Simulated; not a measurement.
# N6U4, PBE: a self-consistent calculation at fixed positions

Program: an electronic-structure code (development build), plane waves with its own PAW datasets. The cell matches entry 1539157 of the Crystallography Open Database, at 1.041 times its volume per atom.

## Input

Lengths are in Å, energies in eV and positions fractional. Keys for the starting density, mixing and convergence are left out.

```yaml
crystal:
  lattice:
    - [3.74629595, 0.0, 5.91947196]
    - [-1.87314798, 3.24438757, 0.0]
    - [3.74629595, 0.0, -5.91947196]
  atoms:
    - { symbol: "N", position: [0.49415, 0.6667, 0.83915] }
    - { symbol: "N", position: [0.99415, 0.6667, 0.33915] }
    - { symbol: "N", position: [0.00585, 0.3333, 0.66085] }
    - { symbol: "N", position: [0.50585, 0.3333, 0.16085] }
    - { symbol: U, position: [0.29415, 0.6667, 0.03915] }
    - { symbol: U, position: [0.79415, 0.6667, 0.53915] }
    - { symbol: U, position: [0.20585, 0.3333, 0.46085] }
    - { symbol: U, position: [0.70585, 0.3333, 0.96085] }
    - { symbol: "N", position: [0.0, 0.0, 0.0] }
    - { symbol: "N", position: [0.5, 0.0, 0.5] }
kpoints:
  mp_grid: { grid: [3, 6, 3], shift: [0.5, 0.0, 0.5] }
magnetization:
  spin_polarized: true
scf:
  occupations: { method: fermi_dirac }
hamiltonian:
  pseudopotentials: { kind: paw }
  xc: pbe
basis:
  ecutwfc: 420
```

## Result

- Free energy: -58679.3289 eV per cell, -5867.9329 eV per atom (its zero depends on the PAW datasets)
- Energy extrapolated to zero smearing: -58679.1108 eV per cell
- Valence electrons: 86
- k-points at the start of the run: 28
- Spin: collinear
- Total spin moment of the cell: about 5.9 μB

Electrons near each atom are the smooth valence density's integral over a sphere (radii in Å: N 1.02, U 1.40). The spheres may overlap, only waves up to 11 Å⁻¹ are summed, and the values aren't ionic charges. The spin moments are the program's own, from other spheres that don't overlap.

| Atom | Electrons | Spin moment, μB |
|---|---|---|
| N 1 | 5.04 | -0.08 |
| N 2 | 5.04 | -0.08 |
| N 3 | 5.04 | -0.08 |
| N 4 | 5.04 | -0.08 |
| U 5 | 11.08 | 1.17 |
| U 6 | 11.08 | 1.17 |
| U 7 | 11.08 | 1.17 |
| U 8 | 11.08 | 1.17 |
| N 9 | 4.69 | -0.15 |
| N 10 | 4.69 | -0.15 |

Long-wave Fourier components of the smooth valence density, as the integral over the cell of the density times exp(-iG·r), in electrons:

| h k l | d, Å | Re | Im |
|---|---|---|---|
| 1 0 -1 | 5.920 | -2.49 | 0.00 |
| 0 1 0 | 3.244 | -12.4 | 0.00 |
| 1 -1 1 | 3.244 | -12.4 | 0.00 |
| 1 0 1 | 3.244 | -12.4 | 0.00 |
| 2 0 -2 | 2.960 | -19.6 | 0.00 |
| 1 1 -1 | 2.845 | 18.4 | 0.00 |
| 1 -1 -1 | 2.845 | 3.04 | 0.00 |
| 0 1 -2 | 2.845 | 3.05 | 0.00 |
| 2 -1 0 | 2.845 | 18.4 | 0.00 |
| 0 0 2 | 2.845 | 18.4 | 0.00 |
| 2 0 0 | 2.845 | 3.04 | 0.00 |
| 2 1 -2 | 2.187 | 19.1 | 0.00 |
| 2 -1 -2 | 2.187 | 4.62 | 0.00 |
| 1 1 -3 | 2.187 | 4.63 | 0.00 |

This state isn't known to be the ground state. An open f shell has many self-consistent states, and a run often ends in a higher one.
